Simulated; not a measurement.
# Bi4ReTe7, r2SCAN: a self-consistent calculation at fixed positions

Program: an electronic-structure code (development build), plane waves with its own PAW datasets. The cell is a known structure type with other elements put in, at an estimated volume. It was generated, and needn't be a real material.

## Input

Lengths are in Å, energies in eV and positions fractional. Keys for the starting density, mixing and convergence are left out.

```yaml
crystal:
  lattice:
    - [0.0, 4.346682, 0.0]
    - [7.070749, -2.173341, 0.0]
    - [3.299088, 0.0, -12.526394]
  atoms:
    - { symbol: Bi, position: [0.12159, 0.24318, 0.07234] }
    - { symbol: Bi, position: [0.87841, 0.75682, 0.92766] }
    - { symbol: Bi, position: [0.3212, 0.6424, 0.33743] }
    - { symbol: Bi, position: [0.6788, 0.3576, 0.66257] }
    - { symbol: Re, position: [0.0, 0.0, 0.5] }
    - { symbol: Te, position: [0.969, 0.938, 0.3005] }
    - { symbol: Te, position: [0.031, 0.062, 0.6995] }
    - { symbol: Te, position: [0.2574, 0.5148, 0.8559] }
    - { symbol: Te, position: [0.7426, 0.4852, 0.1441] }
    - { symbol: Te, position: [0.351, 0.702, 0.5473] }
    - { symbol: Te, position: [0.649, 0.298, 0.4527] }
    - { symbol: Te, position: [0.5, 0.0, 0.0] }
kpoints:
  mp_grid: { grid: [4, 3, 2], shift: [0.5, 0.0, 0.5] }
magnetization:
  spin_polarized: false
scf:
  occupations: { method: fermi_dirac, width: 0.0115 }
  lower_state_search: "off"
hamiltonian:
  pseudopotentials: { kind: paw }
  xc: r2scan
basis:
  ecutwfc: 500
```

## Result

- Free energy: -109487.8728 eV per cell, -9123.9894 eV per atom (its zero depends on the PAW datasets)
- Energy extrapolated to zero smearing: -109487.8689 eV per cell
- Valence electrons: 187
- k-points at the start of the run: 12
- Spin: not polarised

Electrons near each atom are the smooth valence density's integral over a sphere (radii in Å: Bi 1.40, Re 1.40, Te 1.40). The spheres may overlap, only waves up to 11 Å⁻¹ are summed, and the values aren't ionic charges.

| Atom | Electrons |
|---|---|
| Bi 1 | 12.72 |
| Bi 2 | 12.72 |
| Bi 3 | 12.75 |
| Bi 4 | 12.75 |
| Re 5 | 13.33 |
| Te 6 | 14.14 |
| Te 7 | 14.14 |
| Te 8 | 14.12 |
| Te 9 | 14.12 |
| Te 10 | 14.10 |
| Te 11 | 14.10 |
| Te 12 | 14.16 |

Long-wave Fourier components of the smooth valence density, as its integral over the cell times exp(-iG·r), in electrons:

| h k l | d, Å | Re | Im |
|---|---|---|---|
| 0 0 1 | 12.526 | -8.26 | 0.00 |
| 0 1 0 | 6.838 | 1.95 | 0.00 |
| 0 1 1 | 6.771 | -1.10 | 0.00 |
| 0 0 2 | 6.263 | 24.9 | 0.00 |
| 0 1 -1 | 5.447 | -12.5 | 0.00 |
| 0 1 2 | 5.346 | -16.2 | 0.00 |
| 0 0 3 | 4.176 | 8.74 | 0.00 |
| 1 0 0 | 4.143 | 12.9 | 0.00 |
| 1 -1 0 | 4.143 | 12.9 | 0.00 |
| 0 1 -2 | 4.125 | 36.5 | 0.00 |
| 0 1 3 | 4.052 | -10.2 | 0.00 |
| 1 0 1 | 4.027 | 7.02 | 0.00 |
| 1 -1 -1 | 4.027 | 7.02 | 0.00 |
| 1 0 -1 | 3.845 | -5.54 | 0.00 |

This state isn't known to be the ground state.
